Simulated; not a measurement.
# Li2N2O6, a composed functional: a self-consistent calculation at fixed positions

Program: an electronic-structure code (development build), plane waves with its own PAW datasets. The cell is strained, with displaced atoms. It was generated, and needn't be a real material.

## Input

Lengths are in Å, energies in eV and positions fractional. Keys for the starting density, mixing and convergence are left out.

```yaml
crystal:
  lattice:
    - [1.867664, -4.201633, 0.049131]
    - [-0.059037, 2.536933, -3.838053]
    - [5.716363, 0.036854, 0.110745]
  atoms:
    - { symbol: Li, position: [0.997676, 0.001419, 0.000569] }
    - { symbol: Li, position: [0.004167, 0.504239, 0.493156] }
    - { symbol: "N", position: [0.497494, 0.754217, 0.756137] }
    - { symbol: "N", position: [0.493821, 0.249024, 0.252199] }
    - { symbol: O, position: [0.986356, 0.748587, 0.747747] }
    - { symbol: O, position: [0.500073, 0.232591, 0.746758] }
    - { symbol: O, position: [0.017738, 0.26912, 0.753812] }
    - { symbol: O, position: [0.014544, 0.244356, 0.253661] }
    - { symbol: O, position: [0.501938, 0.762259, 0.245339] }
    - { symbol: O, position: [0.981134, 0.73434, 0.251879] }
kpoints:
  mp_grid: { grid: [5, 5, 4], shift: [0.5, 0.5, 0.0] }
magnetization:
  spin_polarized: false
scf:
  occupations: { method: fermi_dirac, width: 0.0313 }
  lower_state_search: "off"
hamiltonian:
  pseudopotentials: { kind: paw }
  xc: { exchange: r2scan, correlation: pbesol }
basis:
  ecutwfc: 500
```

## Result

- Free energy: -4567.4311 eV per cell, -456.7431 eV per atom (its zero depends on the PAW datasets)
- Energy extrapolated to zero smearing: -4567.4160 eV per cell
- Valence electrons: 52
- k-points at the start of the run: 51
- Spin: not polarised

Electrons near each atom are the smooth valence density's integral over a sphere (radii in Å: Li 1.40, N 1.02, O 0.95). The spheres may overlap, only waves up to 11 Å⁻¹ are summed, and the values aren't ionic charges.

| Atom | Electrons |
|---|---|
| Li 1 | 5.60 |
| Li 2 | 5.58 |
| N 3 | 3.94 |
| N 4 | 3.94 |
| O 5 | 5.27 |
| O 6 | 5.26 |
| O 7 | 5.26 |
| O 8 | 5.28 |
| O 9 | 5.27 |
| O 10 | 5.27 |

Long-wave Fourier components of the smooth valence density, as its integral over the cell times exp(-iG·r), in electrons:

| h k l | d, Å | Re | Im |
|---|---|---|---|
| 0 0 1 | 5.096 | 0.02 | -0.12 |
| 1 -1 0 | 3.864 | 0.16 | 0.05 |
| 0 1 0 | 3.828 | 0.09 | 0.07 |
| 1 0 1 | 3.803 | -0.03 | -0.02 |
| 1 -1 1 | 3.567 | 6.64 | -0.16 |
| 1 0 0 | 3.507 | 6.63 | -0.15 |
| 0 1 1 | 3.472 | 6.60 | 0.21 |
| 0 1 -1 | 2.768 | 1.38 | 0.18 |
| 1 -1 -1 | 2.749 | 1.33 | 1.12 |
| 1 0 2 | 2.732 | 1.40 | 0.68 |
| 0 0 2 | 2.548 | -23.5 | 0.36 |
| 1 -1 2 | 2.445 | -0.52 | -0.08 |
| 1 0 -1 | 2.422 | -0.35 | 0.15 |
| 0 1 2 | 2.393 | 0.24 | -0.21 |

This state isn't known to be the ground state.
